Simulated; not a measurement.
# As2CaZn2, r2SCAN0: a self-consistent calculation at fixed positions

Program: an electronic-structure code (development build), plane waves with its own PAW datasets. The cell is strained, with displaced atoms. It was generated, and needn't be a real material.

## Input

Lengths are in Å, energies in eV and positions fractional. Keys for the starting density, mixing and convergence are left out.

```yaml
crystal:
  lattice:
    - [4.132065, 0.036223, -0.011951]
    - [-2.034662, 3.508739, 0.029734]
    - [-0.020129, 0.046206, 6.919347]
  atoms:
    - { symbol: As, position: [0.339792, 0.664363, 0.256865] }
    - { symbol: As, position: [0.663649, 0.319256, 0.739825] }
    - { symbol: Ca, position: [0.009877, 0.99976, 0.990295] }
    - { symbol: Zn, position: [0.338867, 0.677458, 0.627848] }
    - { symbol: Zn, position: [0.660872, 0.341432, 0.362681] }
kpoints:
  mp_grid: { grid: [3, 3, 2], shift: [0, 0, 0] }
magnetization:
  spin_polarized: false
scf:
  occupations: { method: gaussian, width: 0.0161 }
hamiltonian:
  pseudopotentials: { kind: paw }
  xc: r2scan0
basis:
  ecutwfc: 500
```

## Result

The hybrid ran on the mesh above. Its free energy and density were then corrected to a 5×5×3 mesh, by adding the change that an r2SCAN run showed between the two meshes.

- Free energy: -18201.6015 eV per cell, -3640.3203 eV per atom (its zero depends on the PAW datasets)
- Valence electrons: 64
- k-points at the start of the run: 10
- Spin: not polarised

Electrons near each atom are the smooth valence density's integral over a sphere (radii in Å: As 1.40, Ca 1.40, Zn 1.40). The spheres may overlap, only waves up to 11 Å⁻¹ are summed, and the values aren't ionic charges.

| Atom | Electrons |
|---|---|
| As 1 | 14.38 |
| As 2 | 14.39 |
| Ca 3 | 8.42 |
| Zn 4 | 11.35 |
| Zn 5 | 11.35 |

Long-wave Fourier components of the smooth valence density, as the integral over the cell of the density times exp(-iG·r), in electrons:

| h k l | d, Å | Re | Im |
|---|---|---|---|
| 0 0 1 | 6.919 | -7.72 | 0.07 |
| 1 0 0 | 3.593 | -15.3 | -0.27 |
| 1 -1 0 | 3.538 | -13.7 | -0.21 |
| 0 1 0 | 3.526 | -13.1 | -0.01 |
| 0 0 2 | 3.459 | -17.6 | 0.21 |
| 1 0 1 | 3.191 | 5.64 | 0.53 |
| 1 0 -1 | 3.186 | 19.6 | -0.97 |
| 1 -1 -1 | 3.165 | 5.13 | 1.06 |
| 0 1 1 | 3.159 | 19.3 | 1.70 |
| 1 -1 1 | 3.135 | 18.6 | -1.50 |
| 0 1 -1 | 3.125 | 4.65 | -2.58 |
| 1 0 2 | 2.494 | 3.49 | -0.34 |
| 1 0 -2 | 2.490 | 25.7 | -1.89 |
| 1 -1 -2 | 2.488 | 2.47 | -1.76 |

This state isn't known to be the ground state.
